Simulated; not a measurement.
# Ge2O6Li4, a composed functional: a self-consistent calculation at fixed positions

Program: an electronic-structure code (development build), plane waves with its own PAW datasets. The cell is a slab in vacuum. It was generated, and needn't be a real material.

## Input

Lengths are in Å, energies in eV and positions fractional. Keys for the starting density, mixing and convergence are left out.

```yaml
crystal:
  lattice:
    - [4.757946, 0.0, 0.0]
    - [-0.285025, -5.618158, 0.0]
    - [0.0, 0.0, 20.57583476]
  atoms:
    - { symbol: Ge, position: [0.497103, 0.7312, 0.50011528] }
    - { symbol: Ge, position: [0.976099, 0.950643, 0.41310596] }
    - { symbol: O, position: [0.130884, 0.762906, 0.49678667] }
    - { symbol: O, position: [0.655678, 0.893603, 0.43069366] }
    - { symbol: Li, position: [0.014854, 0.93285, 0.58484044] }
    - { symbol: Li, position: [0.499069, 0.250203, 0.5750129] }
    - { symbol: Li, position: [0.98131, 0.391872, 0.49933067] }
    - { symbol: Li, position: [0.474526, 0.289831, 0.41801156] }
    - { symbol: O, position: [0.611043, 0.901581, 0.57227104] }
    - { symbol: O, position: [0.110522, 0.284849, 0.58689404] }
    - { symbol: O, position: [0.632132, 0.468634, 0.50223427] }
    - { symbol: O, position: [0.078694, 0.223405, 0.42192261] }
kpoints:
  mp_grid: { grid: [4, 3, 1], shift: [0.0, 0.0, 0.0] }
magnetization:
  spin_polarized: false
scf:
  occupations: { method: fermi_dirac }
  lower_state_search: "off"
hamiltonian:
  pseudopotentials: { kind: paw }
  xc: { exchange: { rpw86: 0.36, pbe: 0.64 }, correlation: lyp }
efield:
  axis: 3
  dipole_correction: true
basis:
  ecutwfc: 420
```

## Result

- Free energy: -12856.7252 eV per cell, -1071.3938 eV per atom (its zero depends on the PAW datasets)
- Energy extrapolated to zero smearing: -12856.5572 eV per cell
- Valence electrons: 76
- k-points at the start of the run: 7
- Spin: not polarised

Electrons near each atom are the smooth valence density's integral over a sphere (radii in Å: Ge 1.40, O 0.95, Li 1.40). The spheres may overlap, only waves up to 11 Å⁻¹ are summed, and the values aren't ionic charges.

| Atom | Electrons |
|---|---|
| Ge 1 | 14.96 |
| Ge 2 | 15.03 |
| O 3 | 5.70 |
| O 4 | 5.95 |
| Li 5 | 3.05 |
| Li 6 | 3.22 |
| Li 7 | 3.96 |
| Li 8 | 2.90 |
| O 9 | 5.61 |
| O 10 | 5.42 |
| O 11 | 5.86 |
| O 12 | 5.85 |

Long-wave Fourier components of the smooth valence density, as its integral over the cell times exp(-iG·r), in electrons:

| h k l | d, Å | Re | Im |
|---|---|---|---|
| 0 0 1 | 20.576 | -69.4 | -5.36 |
| 0 0 2 | 10.288 | 52.0 | 9.00 |
| 0 0 3 | 6.859 | -29.2 | -9.94 |
| 0 1 0 | 5.618 | 13.4 | 10.5 |
| 0 1 1 | 5.420 | -8.77 | -16.7 |
| 0 1 -1 | 5.420 | -12.4 | -5.53 |
| 0 0 4 | 5.144 | 7.72 | 8.20 |
| 0 1 2 | 4.931 | 0.18 | 21.9 |
| 0 1 -2 | 4.931 | 6.11 | 3.33 |
| 1 0 0 | 4.752 | 1.90 | 3.12 |
| 1 0 1 | 4.630 | 1.63 | -8.59 |
| 1 0 -1 | 4.630 | -1.51 | 2.59 |
| 0 1 3 | 4.346 | 9.60 | -24.6 |
| 0 1 -3 | 4.346 | 3.54 | -4.38 |

This state isn't known to be the ground state.
